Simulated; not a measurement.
# Sn2Br2S2, a composed functional: a self-consistent calculation at fixed positions

Program: an electronic-structure code (development build), plane waves with its own PAW datasets. The cell is a known structure type with other elements put in, then strained and with its atoms displaced. It was generated, and needn't be a real material.

## Input

Lengths are in Å, energies in eV and positions fractional. Keys for the starting density, mixing and convergence are left out.

```yaml
crystal:
  lattice:
    - [-0.004157, 4.081033, 0.076207]
    - [4.08088, -0.004157, 0.012895]
    - [2.010322, 1.872729, -8.751332]
  atoms:
    - { symbol: Sn, position: [0.516195, 0.984427, 0.968359] }
    - { symbol: Sn, position: [0.987371, 0.445554, 0.020192] }
    - { symbol: Br, position: [0.154089, 0.148074, 0.701211] }
    - { symbol: Br, position: [0.84555, 0.861697, 0.294804] }
    - { symbol: S, position: [0.277806, 0.312431, 0.33992] }
    - { symbol: S, position: [0.668947, 0.75291, 0.631806] }
kpoints:
  mp_grid: { grid: [3, 3, 1], shift: [0, 0, 0] }
magnetization:
  spin_polarized: false
scf:
  occupations: { method: gaussian, width: 0.0485 }
hamiltonian:
  pseudopotentials: { kind: paw }
  xc: { exchange: pbe, correlation: pbe, exx: { coeff: 0.391 } }
basis:
  ecutwfc: 420
```

## Result

The hybrid ran on the mesh above. Its free energy and density were then corrected to a 5×5×2 mesh, by adding the change that a PBE run showed between the two meshes.

- Free energy: -19430.9451 eV per cell, -3238.4908 eV per atom (its zero depends on the PAW datasets)
- Valence electrons: 54
- k-points at the start of the run: 5
- Spin: not polarised

Electrons near each atom are the smooth valence density's integral over a sphere (radii in Å: Sn 1.40, Br 1.40, S 1.32). The spheres may overlap, only waves up to 11 Å⁻¹ are summed, and the values aren't ionic charges.

| Atom | Electrons |
|---|---|
| Sn 1 | 12.14 |
| Sn 2 | 12.12 |
| Br 3 | 5.91 |
| Br 4 | 5.92 |
| S 5 | 4.93 |
| S 6 | 4.92 |

Long-wave Fourier components of the smooth valence density, as its integral over the cell times exp(-iG·r), in electrons:

| h k l | d, Å | Re | Im |
|---|---|---|---|
| 0 0 1 | 8.791 | 15.1 | 0.28 |
| 0 0 2 | 4.396 | 10.2 | 0.87 |
| 1 0 0 | 4.007 | 2.22 | 1.36 |
| 0 1 0 | 3.981 | 4.26 | -2.21 |
| 0 1 1 | 3.970 | -0.42 | 1.27 |
| 1 0 1 | 3.941 | 1.25 | -2.35 |
| 1 0 -1 | 3.408 | -0.40 | 4.95 |
| 0 1 -1 | 3.359 | -0.10 | -6.10 |
| 0 1 2 | 3.339 | -1.26 | 3.26 |
| 1 0 2 | 3.291 | -0.21 | -2.21 |
| 0 0 3 | 2.930 | 22.4 | 2.84 |
| 1 -1 0 | 2.888 | -5.45 | 5.47 |
| 1 1 1 | 2.882 | -5.33 | -3.60 |
| 1 1 0 | 2.764 | -19.3 | -2.81 |

This state isn't known to be the ground state.
